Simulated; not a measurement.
# Gd4Hg2S8, r2SCAN: a self-consistent calculation at fixed positions

Program: an electronic-structure code (development build), plane waves with its own PAW datasets. The cell is a known structure type with other elements put in, then strained and with its atoms displaced. It was generated, and needn't be a real material.

## Input

Lengths are in Å, energies in eV and positions fractional. Keys for the starting density, mixing and convergence are left out.

```yaml
crystal:
  lattice:
    - [-0.005716, 5.832898, 5.784511]
    - [5.789466, 0.018329, 5.760466]
    - [5.807243, 5.826629, 0.000553]
  atoms:
    - { symbol: Gd, position: [0.633998, 0.6203, 0.64045] }
    - { symbol: Gd, position: [0.122815, 0.624171, 0.625388] }
    - { symbol: Gd, position: [0.635762, 0.615089, 0.123691] }
    - { symbol: Gd, position: [0.616342, 0.121637, 0.647392] }
    - { symbol: Hg, position: [0.986766, 0.01732, 0.014507] }
    - { symbol: Hg, position: [0.256639, 0.265529, 0.242574] }
    - { symbol: S, position: [0.353245, 0.404882, 0.366436] }
    - { symbol: S, position: [0.40029, 0.85073, 0.860636] }
    - { symbol: S, position: [0.371946, 0.375683, 0.869988] }
    - { symbol: S, position: [0.872404, 0.379322, 0.876054] }
    - { symbol: S, position: [0.85022, 0.387298, 0.364519] }
    - { symbol: S, position: [0.876985, 0.861077, 0.861557] }
    - { symbol: S, position: [0.397358, 0.842694, 0.395889] }
    - { symbol: S, position: [0.885176, 0.88912, 0.361117] }
kpoints:
  mp_grid: { grid: [3, 3, 3], shift: [0.5, 0.5, 0.0] }
magnetization:
  spin_polarized: false
scf:
  occupations: { method: methfessel_paxton, width: 0.1497 }
hamiltonian:
  pseudopotentials: { kind: paw }
  xc: r2scan
total_charge: 1
basis:
  ecutwfc: 500
```

## Result

- Free energy: -72281.6250 eV per cell, -5162.9732 eV per atom (its zero depends on the PAW datasets)
- Energy extrapolated to zero smearing: -72281.6334 eV per cell
- Valence electrons: 159
- k-points at the start of the run: 14
- Spin: not polarised

Electrons near each atom are the smooth valence density's integral over a sphere (radii in Å: Gd 1.40, Hg 1.40, S 1.32). The spheres may overlap, only waves up to 11 Å⁻¹ are summed, and the values aren't ionic charges.

| Atom | Electrons |
|---|---|
| Gd 1 | 15.68 |
| Gd 2 | 15.66 |
| Gd 3 | 15.68 |
| Gd 4 | 15.63 |
| Hg 5 | 18.56 |
| Hg 6 | 18.48 |
| S 7 | 5.30 |
| S 8 | 5.29 |
| S 9 | 5.31 |
| S 10 | 5.37 |
| S 11 | 5.26 |
| S 12 | 5.28 |
| S 13 | 5.21 |
| S 14 | 5.32 |

Long-wave Fourier components of the smooth valence density, as its integral over the cell times exp(-iG·r), in electrons:

| h k l | d, Å | Re | Im |
|---|---|---|---|
| 1 0 0 | 6.709 | -4.79 | 7.42 |
| 1 1 1 | 6.700 | -2.77 | -8.26 |
| 0 0 1 | 6.699 | -0.92 | 5.54 |
| 0 1 0 | 6.672 | -9.22 | 3.77 |
| 1 0 1 | 5.821 | -1.76 | -0.15 |
| 0 1 1 | 5.801 | -1.61 | -2.88 |
| 1 1 0 | 5.772 | -0.57 | 1.84 |
| 1 1 2 | 4.113 | 29.9 | -4.60 |
| 2 1 1 | 4.107 | 30.4 | -4.73 |
| 1 -1 0 | 4.105 | 30.1 | 2.97 |
| 1 0 -1 | 4.100 | 30.0 | 6.42 |
| 0 1 -1 | 4.090 | 30.3 | -5.13 |
| 1 2 1 | 4.083 | 29.7 | -3.20 |
| 2 1 2 | 3.511 | 25.8 | -31.4 |

This state isn't known to be the ground state.
